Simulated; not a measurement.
# Li4Fe2Si2O8, PBE: a self-consistent calculation at fixed positions

Program: an electronic-structure code (development build), plane waves with its own PAW datasets. The cell matches entry 7021867 of the Crystallography Open Database, at 0.963 times its volume per atom.

## Input

Lengths are in Å, energies in eV and positions fractional. Keys for the starting density, mixing and convergence are left out.

```yaml
crystal:
  lattice:
    - [6.19915115, 0.0, 0.0]
    - [0.0, 5.28450286, 0.0]
    - [0.0, 0.0, 4.90996139]
  atoms:
    - { symbol: Li, position: [0.24615, 0.33081, 0.00692] }
    - { symbol: Li, position: [0.25385, 0.66919, 0.50692] }
    - { symbol: Li, position: [0.75385, 0.33081, 0.00692] }
    - { symbol: Li, position: [0.74615, 0.66919, 0.50692] }
    - { symbol: Fe, position: [0.5, 0.82806, 0.99801], spin: 4.0 }
    - { symbol: Fe, position: [0.0, 0.17194, 0.49801], spin: -4.0 }
    - { symbol: Si, position: [0.0, 0.83175, 0.00943] }
    - { symbol: Si, position: [0.5, 0.16825, 0.50943] }
    - { symbol: O, position: [0.21837, 0.68523, 0.89528] }
    - { symbol: O, position: [0.28163, 0.31477, 0.39528] }
    - { symbol: O, position: [0.78163, 0.68523, 0.89528] }
    - { symbol: O, position: [0.71837, 0.31477, 0.39528] }
    - { symbol: O, position: [0.0, 0.12537, 0.92156] }
    - { symbol: O, position: [0.5, 0.87463, 0.42156] }
    - { symbol: O, position: [0.5, 0.17326, 0.84733] }
    - { symbol: O, position: [0.0, 0.82674, 0.34733] }
kpoints:
  mp_grid: { grid: [3, 4, 4], shift: [0.5, 0.5, 0.0] }
magnetization:
  spin_polarized: true
scf:
  occupations: { method: gaussian, width: 0.063 }
hamiltonian:
  pseudopotentials: { kind: paw }
  xc: pbe
basis:
  ecutwfc: 420
```

## Result

- Free energy: -15604.6691 eV per cell, -975.2918 eV per atom (its zero depends on the PAW datasets)
- Energy extrapolated to zero smearing: -15604.6691 eV per cell
- Valence electrons: 100
- k-points at the start of the run: 16
- Spin: collinear
- Total spin moment of the cell: about 0.0 μB

Electrons near each atom are the smooth valence density's integral over a sphere (radii in Å: Li 1.40, Fe 1.40, Si 1.40, O 0.95). The spheres may overlap, only waves up to 11 Å⁻¹ are summed, and the values aren't ionic charges. The spin moments are the program's own, from other spheres that don't overlap.

| Atom | Electrons | Spin moment, μB |
|---|---|---|
| Li 1 | 3.85 | 0.00 |
| Li 2 | 3.85 | 0.00 |
| Li 3 | 3.85 | 0.00 |
| Li 4 | 3.85 | 0.00 |
| Fe 5 | 15.73 | 3.15 |
| Fe 6 | 15.73 | -3.15 |
| Si 7 | 7.04 | 0.00 |
| Si 8 | 7.04 | 0.00 |
| O 9 | 5.85 | 0.06 |
| O 10 | 5.85 | -0.06 |
| O 11 | 5.85 | 0.06 |
| O 12 | 5.85 | -0.06 |
| O 13 | 5.87 | -0.05 |
| O 14 | 5.86 | 0.05 |
| O 15 | 5.85 | 0.07 |
| O 16 | 5.85 | -0.07 |

Long-wave Fourier components of the smooth valence density, as its integral over the cell times exp(-iG·r), in electrons:

| h k l | d, Å | Re | Im |
|---|---|---|---|
| 0 1 0 | 5.285 | 15.1 | 0.00 |
| 1 1 0 | 4.022 | 0.00 | -14.3 |
| 1 -1 0 | 4.022 | 0.00 | 14.3 |
| 1 0 1 | 3.849 | -15.6 | -1.61 |
| 1 0 -1 | 3.849 | -15.6 | 1.61 |
| 0 1 1 | 3.597 | -1.06 | 20.1 |
| 0 1 -1 | 3.597 | 1.06 | 20.1 |
| 1 1 1 | 3.111 | -7.77 | -1.48 |
| 1 1 -1 | 3.111 | -7.77 | 1.48 |
| 1 -1 1 | 3.111 | -7.77 | -1.48 |
| 1 -1 -1 | 3.111 | -7.77 | 1.48 |
| 2 0 0 | 3.100 | 18.9 | 0.00 |
| 2 1 0 | 2.674 | 30.2 | 0.00 |
| 2 -1 0 | 2.674 | 30.2 | 0.00 |

This state isn't known to be the ground state.
